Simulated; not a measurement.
# Pb3Nd, r2SCAN: a self-consistent calculation at fixed positions

Program: an electronic-structure code (development build), plane waves with its own PAW datasets. The cell is a crystal's, with a point defect. It was generated, and needn't be a real material.

## Input

Lengths are in Å, energies in eV and positions fractional. Keys for the starting density, mixing and convergence are left out.

```yaml
crystal:
  lattice:
    - [4.722983, -0.068043, 0.038697]
    - [-0.068043, 4.680241, -0.027901]
    - [0.038697, -0.027901, 4.656111]
  atoms:
    - { symbol: Pb, position: [0.957786, 0.980629, 0.001434] }
    - { symbol: Pb, position: [0.044214, 0.49945, 0.556563] }
    - { symbol: Pb, position: [0.476586, 0.97823, 0.520198] }
    - { symbol: Nd, position: [0.479206, 0.469096, 0.998713] }
kpoints:
  mp_grid: { grid: [4, 4, 4], shift: [0.5, 0.0, 0.5] }
magnetization:
  spin_polarized: false
scf:
  occupations: { method: fermi_dirac }
  lower_state_search: standard
hamiltonian:
  pseudopotentials: { kind: paw }
  xc: r2scan
basis:
  ecutwfc: 500
```

## Result

- Free energy: -43106.2945 eV per cell, -10776.5736 eV per atom (its zero depends on the PAW datasets)
- Energy extrapolated to zero smearing: -43106.1513 eV per cell
- Valence electrons: 56
- k-points at the start of the run: 32
- Spin: not polarised

Electrons near each atom are the smooth valence density's integral over a sphere (radii in Å: Pb 1.40, Nd 1.40). The spheres may overlap, only waves up to 11 Å⁻¹ are summed, and the values aren't ionic charges.

| Atom | Electrons |
|---|---|
| Pb 1 | 12.17 |
| Pb 2 | 12.23 |
| Pb 3 | 12.19 |
| Nd 4 | 11.65 |

Long-wave Fourier components of the smooth valence density, as the integral over the cell of the density times exp(-iG·r), in electrons:

| h k l | d, Å | Re | Im |
|---|---|---|---|
| 1 0 0 | 4.721 | 0.07 | -2.98 |
| 0 1 0 | 4.678 | 0.66 | 0.76 |
| 0 0 1 | 4.655 | 0.07 | 4.98 |
| 1 -1 0 | 3.372 | -0.75 | 2.99 |
| 1 0 1 | 3.342 | 2.40 | 6.11 |
| 0 1 -1 | 3.319 | 0.80 | 0.52 |
| 1 0 -1 | 3.288 | 0.45 | 2.95 |
| 0 1 1 | 3.281 | 0.62 | -3.47 |
| 1 1 0 | 3.276 | -1.40 | 5.32 |
| 1 -1 1 | 2.757 | 24.9 | -4.22 |
| 1 -1 -1 | 2.705 | 25.5 | 2.00 |
| 1 1 1 | 2.683 | 23.2 | 1.43 |
| 1 1 -1 | 2.675 | 24.0 | 7.42 |
| 2 0 0 | 2.361 | 19.2 | 2.69 |

This state isn't known to be the ground state. Spin polarisation was switched off, and a magnetic state may lie much lower.
